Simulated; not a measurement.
# Sc2Ca2Na2, revPBE: a self-consistent calculation at fixed positions

Program: an electronic-structure code (development build), plane waves with its own PAW datasets. The cell is a known structure type with other elements put in, at an estimated volume, with no exact symmetry. It was generated, and needn't be a real material.

## Input

Lengths are in Å, energies in eV and positions fractional. Keys for the starting density, mixing and convergence are left out.

```yaml
crystal:
  lattice:
    - [-0.02399701, 4.2550972, 0.06110505]
    - [4.19162917, -0.02399701, -0.0073043]
    - [2.09723475, 2.00329806, -8.09188616]
  atoms:
    - { symbol: Sc, position: [0.487068, 0.004506, 0.002639] }
    - { symbol: Sc, position: [0.990811, 0.448285, 0.011887] }
    - { symbol: Ca, position: [0.306368, 0.347162, 0.360627] }
    - { symbol: Ca, position: [0.668596, 0.63471, 0.65516] }
    - { symbol: Na, position: [0.120802, 0.15727, 0.74075] }
    - { symbol: Na, position: [0.893801, 0.876541, 0.260352] }
kpoints:
  mp_grid: { grid: [4, 5, 3], shift: [0.0, 0.5, 0.0] }
magnetization:
  spin_polarized: false
scf:
  occupations: { method: fermi_dirac }
  lower_state_search: "off"
hamiltonian:
  pseudopotentials: { kind: paw }
  xc: revpbe
basis:
  ecutwfc: 420
```

## Result

- Free energy: -10890.2805 eV per cell, -1815.0467 eV per atom (its zero depends on the PAW datasets)
- Energy extrapolated to zero smearing: -10890.1516 eV per cell
- Valence electrons: 60
- k-points at the start of the run: 31
- Spin: not polarised

Electrons near each atom are the smooth valence density's integral over a sphere (radii in Å: Sc 1.40, Ca 1.40, Na 1.40). The spheres may overlap, only waves up to 11 Å⁻¹ are summed, and the values aren't ionic charges.

| Atom | Electrons |
|---|---|
| Sc 1 | 9.60 |
| Sc 2 | 9.61 |
| Ca 3 | 8.47 |
| Ca 4 | 8.48 |
| Na 5 | 8.59 |
| Na 6 | 8.61 |

Long-wave Fourier components of the smooth valence density, as its integral over the cell times exp(-iG·r), in electrons:

| h k l | d, Å | Re | Im |
|---|---|---|---|
| 0 0 1 | 8.116 | 8.22 | -0.38 |
| 1 0 0 | 4.143 | 5.36 | -1.17 |
| 1 0 1 | 4.087 | 2.40 | -1.28 |
| 0 1 1 | 4.061 | 7.40 | -3.53 |
| 0 0 2 | 4.058 | -2.90 | -0.94 |
| 0 1 0 | 4.055 | 1.20 | -4.24 |
| 1 0 -1 | 3.391 | 2.15 | 2.15 |
| 0 1 2 | 3.319 | 1.35 | -0.96 |
| 0 1 -1 | 3.308 | 1.39 | -0.31 |
| 1 0 2 | 3.299 | 0.43 | -0.58 |
| 1 -1 0 | 3.002 | 11.6 | 1.96 |
| 1 1 1 | 2.969 | 11.7 | -3.16 |
| 1 -1 -1 | 2.837 | -18.4 | -0.11 |
| 1 1 0 | 2.804 | -16.3 | -3.08 |

This state isn't known to be the ground state.
